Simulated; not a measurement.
# Na4Te2C4, r2SCAN: a self-consistent calculation at fixed positions

Program: an electronic-structure code (development build), plane waves with its own PAW datasets. The cell is strained, with displaced atoms. It was generated, and needn't be a real material.

## Input

Lengths are in Å, energies in eV and positions fractional. Keys for the starting density, mixing and convergence are left out.

```yaml
crystal:
  lattice:
    - [-5.779324, 0.007869, 5.766052]
    - [2.885881, -2.891948, 2.875312]
    - [2.873353, 2.874761, 2.870654]
  atoms:
    - { symbol: Na, position: [0.128892, 0.608493, 0.619252] }
    - { symbol: Na, position: [0.622406, 0.100489, 0.148194] }
    - { symbol: Na, position: [0.372277, 0.877685, 0.908379] }
    - { symbol: Na, position: [0.87543, 0.379729, 0.3873] }
    - { symbol: Te, position: [0.249066, 0.235971, 0.258442] }
    - { symbol: Te, position: [0.74495, 0.751342, 0.768974] }
    - { symbol: C, position: [0.443497, 0.436215, 0.446535] }
    - { symbol: C, position: [0.947717, 0.953457, 0.934429] }
    - { symbol: C, position: [0.061925, 0.049756, 0.043841] }
    - { symbol: C, position: [0.567703, 0.546246, 0.546646] }
kpoints:
  mp_grid: { grid: [3, 4, 4], shift: [0.0, 0.0, 0.5] }
magnetization:
  spin_polarized: false
scf:
  occupations: { method: fermi_dirac }
  lower_state_search: "off"
hamiltonian:
  pseudopotentials: { kind: paw }
  xc: r2scan
basis:
  ecutwfc: 500
```

## Result

- Free energy: -20947.9430 eV per cell, -2094.7943 eV per atom (its zero depends on the PAW datasets)
- Energy extrapolated to zero smearing: -20947.9430 eV per cell
- Valence electrons: 84
- k-points at the start of the run: 24
- Spin: not polarised

Electrons near each atom are the smooth valence density's integral over a sphere (radii in Å: Na 1.40, Te 1.40, C 1.06). The spheres may overlap, only waves up to 11 Å⁻¹ are summed, and the values aren't ionic charges.

| Atom | Electrons |
|---|---|
| Na 1 | 8.21 |
| Na 2 | 8.22 |
| Na 3 | 8.23 |
| Na 4 | 8.21 |
| Te 5 | 14.26 |
| Te 6 | 14.24 |
| C 7 | 4.08 |
| C 8 | 4.26 |
| C 9 | 4.27 |
| C 10 | 4.07 |

Long-wave Fourier components of the smooth valence density, as its integral over the cell times exp(-iG·r), in electrons:

| h k l | d, Å | Re | Im |
|---|---|---|---|
| 1 0 0 | 8.164 | -0.43 | -0.33 |
| 0 1 0 | 4.714 | 1.50 | 0.02 |
| 0 0 1 | 4.695 | 0.33 | -1.52 |
| 1 -1 0 | 4.087 | 6.27 | 0.33 |
| 2 0 0 | 4.082 | -14.9 | -1.44 |
| 1 1 0 | 4.077 | -16.2 | -1.60 |
| 1 0 1 | 4.071 | -15.3 | 1.77 |
| 1 0 -1 | 4.070 | 6.28 | -1.50 |
| 0 1 1 | 4.068 | -10.2 | 1.55 |
| 1 -1 -1 | 3.644 | 2.25 | -1.49 |
| 1 1 1 | 3.637 | -1.37 | -0.84 |
| 2 -1 0 | 3.090 | -1.27 | 0.57 |
| 2 1 0 | 3.081 | 0.48 | -1.00 |
| 2 0 1 | 3.081 | 0.08 | 1.03 |

This state isn't known to be the ground state.
